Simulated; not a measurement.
# MnAuSb, PBE: a self-consistent calculation at fixed positions

Program: an electronic-structure code (development build), plane waves with its own PAW datasets. The cell matches entry 1510238 of the Crystallography Open Database, at 1.013 times its volume per atom.

## Input

Lengths are in Å, energies in eV and positions fractional. Keys for the starting density, mixing and convergence are left out.

```yaml
crystal:
  lattice:
    - [0.0, 3.201176, 3.201176]
    - [3.201176, 0.0, 3.201176]
    - [3.201176, 3.201176, 0.0]
  atoms:
    - { symbol: Mn, position: [0.5, 0.5, 0.5] }
    - { symbol: Au, position: [0.25, 0.25, 0.25] }
    - { symbol: Sb, position: [0.0, 0.0, 0.0] }
kpoints:
  mp_grid: { grid: [5, 5, 5], shift: [0.0, 0.0, 0.0] }
magnetization:
  spin_polarized: false
scf:
  occupations: { method: fermi_dirac }
  lower_state_search: "off"
hamiltonian:
  pseudopotentials: { kind: paw }
  xc: pbe
basis:
  ecutwfc: 420
```

## Result

- Free energy: -23530.2575 eV per cell, -7843.4192 eV per atom (its zero depends on the PAW datasets)
- Energy extrapolated to zero smearing: -23530.0917 eV per cell
- Valence electrons: 49
- k-points at the start of the run: 10
- Spin: not polarised

Electrons near each atom are the smooth valence density's integral over a sphere (radii in Å: Mn 1.40, Au 1.40, Sb 1.40). The spheres may overlap, only waves up to 11 Å⁻¹ are summed, and the values aren't ionic charges.

| Atom | Electrons |
|---|---|
| Mn 1 | 14.10 |
| Au 2 | 17.99 |
| Sb 3 | 13.06 |

Long-wave Fourier components of the smooth valence density, as its integral over the cell times exp(-iG·r), in electrons:

| h k l | d, Å | Re | Im |
|---|---|---|---|
| 0 0 1 | 3.696 | -1.32 | -13.6 |
| 0 1 0 | 3.696 | -1.32 | -13.6 |
| 1 0 0 | 3.696 | -1.32 | -13.6 |
| 1 1 1 | 3.696 | -1.32 | 13.6 |
| 0 1 1 | 3.201 | 7.73 | 0.00 |
| 1 0 1 | 3.201 | 7.73 | 0.00 |
| 1 1 0 | 3.201 | 7.73 | 0.00 |
| 0 1 -1 | 2.264 | 23.7 | 0.00 |
| 1 0 -1 | 2.264 | 23.7 | 0.00 |
| 1 1 2 | 2.264 | 23.7 | 0.00 |
| 1 2 1 | 2.264 | 23.7 | 0.00 |
| 1 -1 0 | 2.264 | 23.7 | 0.00 |
| 2 1 1 | 2.264 | 23.7 | 0.00 |
| 0 1 2 | 1.930 | -1.69 | 6.51 |

This state isn't known to be the ground state.
